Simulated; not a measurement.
# Ti2O8Cl2Mn2, PBE +U: a self-consistent calculation at fixed positions

Program: an electronic-structure code (development build), plane waves with its own PAW datasets. The cell is a known structure type with other elements put in, at an estimated volume. It was generated, and needn't be a real material.

## Input

Lengths are in Å, energies in eV and positions fractional. Keys for the starting density, mixing and convergence are left out.

```yaml
crystal:
  lattice:
    - [6.632995, 0.0, 0.0]
    - [0.0, 6.632995, 0.0]
    - [0.0, 0.0, 5.04918895]
  atoms:
    - { symbol: Ti, position: [0.75, 0.25, 0.0] }
    - { symbol: Ti, position: [0.25, 0.75, 0.0] }
    - { symbol: O, position: [0.25, 0.9608, 0.2067] }
    - { symbol: O, position: [0.5392, 0.25, 0.2067] }
    - { symbol: O, position: [0.25, 0.5392, 0.2067] }
    - { symbol: O, position: [0.9608, 0.25, 0.2067] }
    - { symbol: O, position: [0.75, 0.0392, 0.7933] }
    - { symbol: O, position: [0.0392, 0.75, 0.7933] }
    - { symbol: O, position: [0.75, 0.4608, 0.7933] }
    - { symbol: O, position: [0.4608, 0.75, 0.7933] }
    - { symbol: Cl, position: [0.25, 0.25, 0.7091] }
    - { symbol: Cl, position: [0.75, 0.75, 0.2909] }
    - { symbol: Mn, position: [0.25, 0.25, 0.2704] }
    - { symbol: Mn, position: [0.75, 0.75, 0.7296] }
kpoints:
  mp_grid: { grid: [3, 3, 4], shift: [0.5, 0.5, 0.5] }
magnetization:
  spin_polarized: true
scf:
  occupations: { method: fermi_dirac }
hamiltonian:
  pseudopotentials: { kind: paw }
  xc: pbe
  hubbard:
    projectors: all-electron-ortho-atomic
    sites:
      - { species: Mn, l: d, u_eff: 6.76 }
      - { species: Ti, l: d, u_eff: 4.99 }
basis:
  ecutwfc: 420
```

## Result

- Free energy: -19481.3927 eV per cell, -1391.5281 eV per atom (its zero depends on the PAW datasets)
- Energy extrapolated to zero smearing: -19481.2263 eV per cell
- Valence electrons: 116
- k-points at the start of the run: 6
- Spin: collinear
- Total spin moment of the cell: about 4.0 μB

Electrons near each atom are the smooth valence density's integral over a sphere (radii in Å: Ti 1.40, O 0.95, Cl 1.28, Mn 1.40). The spheres may overlap, only waves up to 11 Å⁻¹ are summed, and the values aren't ionic charges. The spin moments are the program's own, from other spheres that don't overlap.

| Atom | Electrons | Spin moment, μB |
|---|---|---|
| Ti 1 | 13.15 | 0.07 |
| Ti 2 | 13.15 | 0.07 |
| O 3 | 5.67 | -0.38 |
| O 4 | 5.67 | -0.38 |
| O 5 | 5.67 | -0.38 |
| O 6 | 5.67 | -0.38 |
| O 7 | 5.67 | -0.38 |
| O 8 | 5.67 | -0.38 |
| O 9 | 5.67 | -0.38 |
| O 10 | 5.67 | -0.38 |
| Cl 11 | 6.20 | -0.18 |
| Cl 12 | 6.20 | -0.18 |
| Mn 13 | 14.83 | 3.40 |
| Mn 14 | 14.83 | 3.40 |

Long-wave Fourier components of the smooth valence density, as its integral over the cell times exp(-iG·r), in electrons:

| h k l | d, Å | Re | Im |
|---|---|---|---|
| 0 0 1 | 5.049 | 24.6 | 0.00 |
| 1 1 0 | 4.690 | -6.16 | 0.00 |
| 1 -1 0 | 4.690 | 6.16 | 0.00 |
| 0 1 1 | 4.018 | -28.8 | 0.00 |
| 0 1 -1 | 4.018 | 28.8 | 0.00 |
| 1 0 1 | 4.018 | -28.8 | 0.00 |
| 1 0 -1 | 4.018 | 28.8 | 0.00 |
| 1 1 1 | 3.436 | 23.1 | 0.00 |
| 1 1 -1 | 3.436 | 23.1 | 0.00 |
| 1 -1 1 | 3.436 | -23.1 | 0.00 |
| 1 -1 -1 | 3.436 | -23.1 | 0.00 |
| 0 2 0 | 3.317 | -46.7 | 0.00 |
| 2 0 0 | 3.317 | -46.7 | 0.00 |
| 0 2 1 | 2.772 | -9.84 | 0.00 |

This state isn't known to be the ground state.
